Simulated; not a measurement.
# PtTb2Si4Al6B, a composed functional: a self-consistent calculation at fixed positions

Program: an electronic-structure code (development build), plane waves with its own PAW datasets. The cell is a crystal's, with a point defect. It was generated, and needn't be a real material.

## Input

Lengths are in Å, energies in eV and positions fractional. Keys for the starting density, mixing and convergence are left out.

```yaml
crystal:
  lattice:
    - [4.206816, -0.008021, 0.003828]
    - [-2.110355, 3.639669, -0.011399]
    - [-2.090062, 1.171088, 17.342657]
  atoms:
    - { symbol: Pt, position: [0.045996, 0.994743, 0.003633] }
    - { symbol: Tb, position: [0.433148, 0.562677, 0.295897] }
    - { symbol: Tb, position: [0.537854, 0.407107, 0.681266] }
    - { symbol: Si, position: [0.050565, 0.860147, 0.390846] }
    - { symbol: Si, position: [0.858538, 0.191499, 0.604942] }
    - { symbol: Al, position: [0.645811, 0.28826, 0.045636] }
    - { symbol: Al, position: [0.315732, 0.686024, 0.934236] }
    - { symbol: Al, position: [0.870928, 0.232791, 0.451386] }
    - { symbol: Al, position: [0.183767, 0.783299, 0.551301] }
    - { symbol: Si, position: [0.682279, 0.209771, 0.204793] }
    - { symbol: Si, position: [0.258617, 0.695175, 0.800377] }
    - { symbol: Al, position: [0.00418, 0.932517, 0.141133] }
    - { symbol: Al, position: [0.886921, 0.039915, 0.852895] }
    - { symbol: B, position: [0.422999, 0.358753, 0.4744] }
kpoints:
  mp_grid: { grid: [5, 5, 1], shift: [0.5, 0.5, 0.5] }
magnetization:
  spin_polarized: false
scf:
  occupations: { method: fermi_dirac }
  lower_state_search: "off"
hamiltonian:
  pseudopotentials: { kind: paw }
  xc:
    exchange: { pbe: { weight: 1.0, kappa: 0.871, mu: 0.1015 } }
    correlation: pbe
basis:
  ecutwfc: 420
```

## Result

- Free energy: -37642.6395 eV per cell, -2688.7600 eV per atom (its zero depends on the PAW datasets)
- Energy extrapolated to zero smearing: -37641.8133 eV per cell
- Valence electrons: 93
- k-points at the start of the run: 13
- Spin: not polarised

Electrons near each atom are the smooth valence density's integral over a sphere (radii in Å: Pt 1.40, Tb 1.40, Si 1.40, Al 1.40, B 1.15). The spheres may overlap, only waves up to 11 Å⁻¹ are summed, and the values aren't ionic charges.

| Atom | Electrons |
|---|---|
| Pt 1 | 17.30 |
| Tb 2 | 16.95 |
| Tb 3 | 16.97 |
| Si 4 | 3.36 |
| Si 5 | 3.56 |
| Al 6 | 2.36 |
| Al 7 | 2.26 |
| Al 8 | 2.41 |
| Al 9 | 2.20 |
| Si 10 | 3.32 |
| Si 11 | 3.41 |
| Al 12 | 2.15 |
| Al 13 | 2.15 |
| B 14 | 2.50 |

Long-wave Fourier components of the smooth valence density, as its integral over the cell times exp(-iG·r), in electrons:

| h k l | d, Å | Re | Im |
|---|---|---|---|
| 0 0 1 | 17.348 | 1.42 | -1.48 |
| 0 0 2 | 8.674 | -4.39 | -3.13 |
| 0 0 3 | 5.782 | 35.5 | 4.49 |
| 0 0 4 | 4.337 | 15.7 | 0.57 |
| 1 -1 -1 | 3.637 | -9.74 | 0.34 |
| 0 1 0 | 3.628 | -8.77 | -3.43 |
| 1 0 0 | 3.626 | -10.8 | -5.84 |
| 1 -1 0 | 3.614 | 26.9 | -3.93 |
| 1 0 -1 | 3.601 | 24.9 | -2.84 |
| 0 1 1 | 3.598 | 29.9 | 4.04 |
| 1 -1 -2 | 3.508 | 12.9 | -5.73 |
| 0 1 -1 | 3.506 | 11.1 | 3.31 |
| 1 0 1 | 3.500 | 13.2 | -3.04 |
| 0 0 5 | 3.470 | -7.01 | -11.8 |

This state isn't known to be the ground state.
